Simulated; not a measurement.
# DyBi2O4Cl, a composed functional: a self-consistent calculation at fixed positions

Program: an electronic-structure code (development build), plane waves with its own PAW datasets. The cell is a known structure type with other elements put in, at an estimated volume. It was generated, and needn't be a real material.

## Input

Lengths are in Å, energies in eV and positions fractional. Keys for the starting density, mixing and convergence are left out.

```yaml
crystal:
  lattice:
    - [3.87379545, 0.0, 0.0]
    - [0.0, 3.87379545, 0.0]
    - [0.0, 0.0, 8.9095607]
  atoms:
    - { symbol: Dy, position: [0.0, 0.0, 0.0] }
    - { symbol: Bi, position: [0.5, 0.5, 0.7155] }
    - { symbol: Bi, position: [0.5, 0.5, 0.2845] }
    - { symbol: O, position: [0.5, 0.0, 0.836] }
    - { symbol: O, position: [0.0, 0.5, 0.836] }
    - { symbol: O, position: [0.5, 0.0, 0.164] }
    - { symbol: O, position: [0.0, 0.5, 0.164] }
    - { symbol: Cl, position: [0.0, 0.0, 0.5] }
kpoints:
  mp_grid: { grid: [5, 5, 2], shift: [0.0, 0.0, 0.0] }
magnetization:
  spin_polarized: false
scf:
  occupations: { method: fermi_dirac, width: 0.0144 }
  lower_state_search: standard
hamiltonian:
  pseudopotentials: { kind: paw }
  xc: { exchange: r2scan, correlation: pbesol }
basis:
  ecutwfc: 500
```

## Result

- Free energy: -38849.8731 eV per cell, -4856.2341 eV per atom (its zero depends on the PAW datasets)
- Energy extrapolated to zero smearing: -38849.8628 eV per cell
- Valence electrons: 81
- k-points at the start of the run: 26 (the crystal's symmetry wasn't imposed)
- Spin: not polarised

Electrons near each atom are the smooth valence density's integral over a sphere (radii in Å: Dy 1.40, Bi 1.40, O 0.95, Cl 1.28). The spheres may overlap, only waves up to 11 Å⁻¹ are summed, and the values aren't ionic charges.

| Atom | Electrons |
|---|---|
| Dy 1 | 17.71 |
| Bi 2 | 12.71 |
| Bi 3 | 12.71 |
| O 4 | 5.75 |
| O 5 | 5.75 |
| O 6 | 5.75 |
| O 7 | 5.75 |
| Cl 8 | 6.24 |

Long-wave Fourier components of the smooth valence density, as its integral over the cell times exp(-iG·r), in electrons:

| h k l | d, Å | Re | Im |
|---|---|---|---|
| 0 0 1 | 8.910 | 18.3 | 0.00 |
| 0 0 2 | 4.455 | -8.69 | 0.00 |
| 0 1 0 | 3.874 | -0.03 | 0.00 |
| 1 0 0 | 3.874 | -0.05 | 0.00 |
| 0 1 1 | 3.553 | 13.7 | 0.00 |
| 0 1 -1 | 3.553 | 13.7 | 0.00 |
| 1 0 1 | 3.553 | 13.7 | 0.00 |
| 1 0 -1 | 3.553 | 13.7 | 0.00 |
| 0 0 3 | 2.970 | 0.34 | 0.00 |
| 0 1 2 | 2.923 | 29.5 | 0.00 |
| 0 1 -2 | 2.923 | 29.5 | 0.00 |
| 1 0 2 | 2.923 | 29.5 | 0.00 |
| 1 0 -2 | 2.923 | 29.5 | 0.00 |
| 1 1 0 | 2.739 | 11.9 | 0.00 |

This state isn't known to be the ground state.
